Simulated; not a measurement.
# Hg4Sb6I2, a composed functional: a self-consistent calculation at fixed positions

Program: an electronic-structure code (development build), plane waves with its own PAW datasets. The cell is a known structure type with other elements put in, then strained and with its atoms displaced. It was generated, and needn't be a real material.

## Input

Lengths are in Å, energies in eV and positions fractional. Keys for the starting density, mixing and convergence are left out.

```yaml
crystal:
  lattice:
    - [4.370517, 4.932467, -0.002983]
    - [4.349883, -4.914244, 0.012916]
    - [1.344456, 0.015443, -7.808951]
  atoms:
    - { symbol: Hg, position: [0.130928, 0.863066, 0.003636] }
    - { symbol: Hg, position: [0.861583, 0.145911, 0.501292] }
    - { symbol: Hg, position: [0.672381, 0.34027, 0.938174] }
    - { symbol: Hg, position: [0.355237, 0.640571, 0.429263] }
    - { symbol: Sb, position: [0.182082, 0.101329, 0.689596] }
    - { symbol: Sb, position: [0.125998, 0.182237, 0.200651] }
    - { symbol: Sb, position: [0.013426, 0.462384, 0.948273] }
    - { symbol: Sb, position: [0.417299, 0.022935, 0.4897] }
    - { symbol: Sb, position: [0.431331, 0.347466, 0.23057] }
    - { symbol: Sb, position: [0.342806, 0.424221, 0.756951] }
    - { symbol: I, position: [0.61058, 0.873211, 0.936763] }
    - { symbol: I, position: [0.848383, 0.611995, 0.43049] }
kpoints:
  mp_grid: { grid: [3, 3, 3], shift: [0.0, 0.5, 0.0] }
magnetization:
  spin_polarized: false
scf:
  occupations: { method: fermi_dirac }
  lower_state_search: "off"
hamiltonian:
  pseudopotentials: { kind: paw }
  xc: { exchange: r2scan, correlation: pbesol }
basis:
  ecutwfc: 500
```

## Result

- Free energy: -109486.5663 eV per cell, -9123.8805 eV per atom (its zero depends on the PAW datasets)
- Energy extrapolated to zero smearing: -109486.5651 eV per cell
- Valence electrons: 204
- k-points at the start of the run: 14
- Spin: not polarised

Electrons near each atom are the smooth valence density's integral over a sphere (radii in Å: Hg 1.40, Sb 1.40, I 1.40). The spheres may overlap, only waves up to 11 Å⁻¹ are summed, and the values aren't ionic charges.

| Atom | Electrons |
|---|---|
| Hg 1 | 18.64 |
| Hg 2 | 18.59 |
| Hg 3 | 18.88 |
| Hg 4 | 18.70 |
| Sb 5 | 13.80 |
| Sb 6 | 13.61 |
| Sb 7 | 13.53 |
| Sb 8 | 13.58 |
| Sb 9 | 13.64 |
| Sb 10 | 13.50 |
| I 11 | 15.12 |
| I 12 | 15.11 |

Long-wave Fourier components of the smooth valence density, as its integral over the cell times exp(-iG·r), in electrons:

| h k l | d, Å | Re | Im |
|---|---|---|---|
| 0 0 1 | 7.810 | 1.30 | 1.43 |
| 1 0 0 | 6.487 | -1.24 | -21.0 |
| 0 1 0 | 6.464 | -2.32 | -22.6 |
| 1 0 1 | 5.341 | 3.28 | 2.95 |
| 0 1 1 | 5.316 | -1.96 | 4.43 |
| 1 -1 0 | 4.923 | 4.66 | -3.93 |
| 1 0 -1 | 4.700 | 9.40 | 4.67 |
| 0 1 -1 | 4.700 | -9.48 | -5.82 |
| 1 1 0 | 4.298 | 12.3 | -10.6 |
| 1 -1 1 | 4.171 | -7.45 | -26.1 |
| 1 -1 -1 | 4.159 | -1.33 | -14.6 |
| 1 1 1 | 4.066 | -0.21 | 3.80 |
| 0 0 2 | 3.905 | 47.9 | 31.8 |
| 1 0 2 | 3.555 | -10.9 | 19.4 |

This state isn't known to be the ground state.
